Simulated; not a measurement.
# La2Zn2AlC, ωPBEh: a self-consistent calculation at fixed positions

Program: an electronic-structure code (development build), plane waves with its own PAW datasets. The cell is a known structure type with other elements put in, at an estimated volume. It was generated, and needn't be a real material.

## Input

Lengths are in Å, energies in eV and positions fractional. Keys for the starting density, mixing and convergence are left out.

```yaml
crystal:
  lattice:
    - [-2.138627, 3.126133, 4.6467]
    - [4.277254, 0.0, 0.0]
    - [2.138627, 3.126133, -4.6467]
  atoms:
    - { symbol: La, position: [0.18923, 0.68923, 0.81077] }
    - { symbol: La, position: [0.81077, 0.31077, 0.18923] }
    - { symbol: Zn, position: [0.29332, 0.0, 0.29332] }
    - { symbol: Zn, position: [0.70668, 0.0, 0.70668] }
    - { symbol: Al, position: [0.5, 0.5, 0.5] }
    - { symbol: C, position: [0.0, 0.0, 0.0] }
kpoints:
  mp_grid: { grid: [2, 3, 2], shift: [0, 0, 0] }
magnetization:
  spin_polarized: false
scf:
  occupations: { method: gaussian, width: 0.0317 }
hamiltonian:
  pseudopotentials: { kind: paw }
  xc: wpbeh
basis:
  ecutwfc: 420
```

## Result

The hybrid ran on the mesh above. Its free energy and density were then corrected to a 4×5×4 mesh, by adding the change that a PBE run showed between the two meshes.

- Free energy: -19928.0664 eV per cell, -3321.3444 eV per atom (its zero depends on the PAW datasets)
- Valence electrons: 53
- k-points at the start of the run: 6
- Spin: not polarised

Electrons near each atom are the smooth valence density's integral over a sphere (radii in Å: La 1.40, Zn 1.40, Al 1.40, C 1.06). The spheres may overlap, only waves up to 11 Å⁻¹ are summed, and the values aren't ionic charges.

| Atom | Electrons |
|---|---|
| La 1 | 8.17 |
| La 2 | 8.17 |
| Zn 3 | 11.88 |
| Zn 4 | 11.88 |
| Al 5 | 2.21 |
| C 6 | 3.84 |

Long-wave Fourier components of the smooth valence density, as its integral over the cell times exp(-iG·r), in electrons:

| h k l | d, Å | Re | Im |
|---|---|---|---|
| 0 0 1 | 5.188 | 1.59 | 0.00 |
| 1 0 0 | 5.188 | 1.59 | 0.00 |
| 1 0 -1 | 4.647 | 15.4 | 0.00 |
| 0 1 0 | 3.885 | 16.7 | 0.00 |
| 1 -1 -1 | 3.885 | 16.7 | 0.00 |
| 0 1 1 | 3.530 | -11.3 | 0.00 |
| 1 -1 0 | 3.530 | -11.3 | 0.00 |
| 1 0 1 | 3.126 | -3.05 | 0.00 |
| 0 1 -1 | 2.811 | 3.24 | 0.00 |
| 1 -1 -2 | 2.811 | 3.23 | 0.00 |
| 1 1 0 | 2.811 | 3.24 | 0.00 |
| 2 -1 -1 | 2.811 | 3.23 | 0.00 |
| 1 0 -2 | 2.776 | -8.67 | 0.00 |
| 2 0 -1 | 2.776 | -8.67 | 0.00 |

This state isn't known to be the ground state.
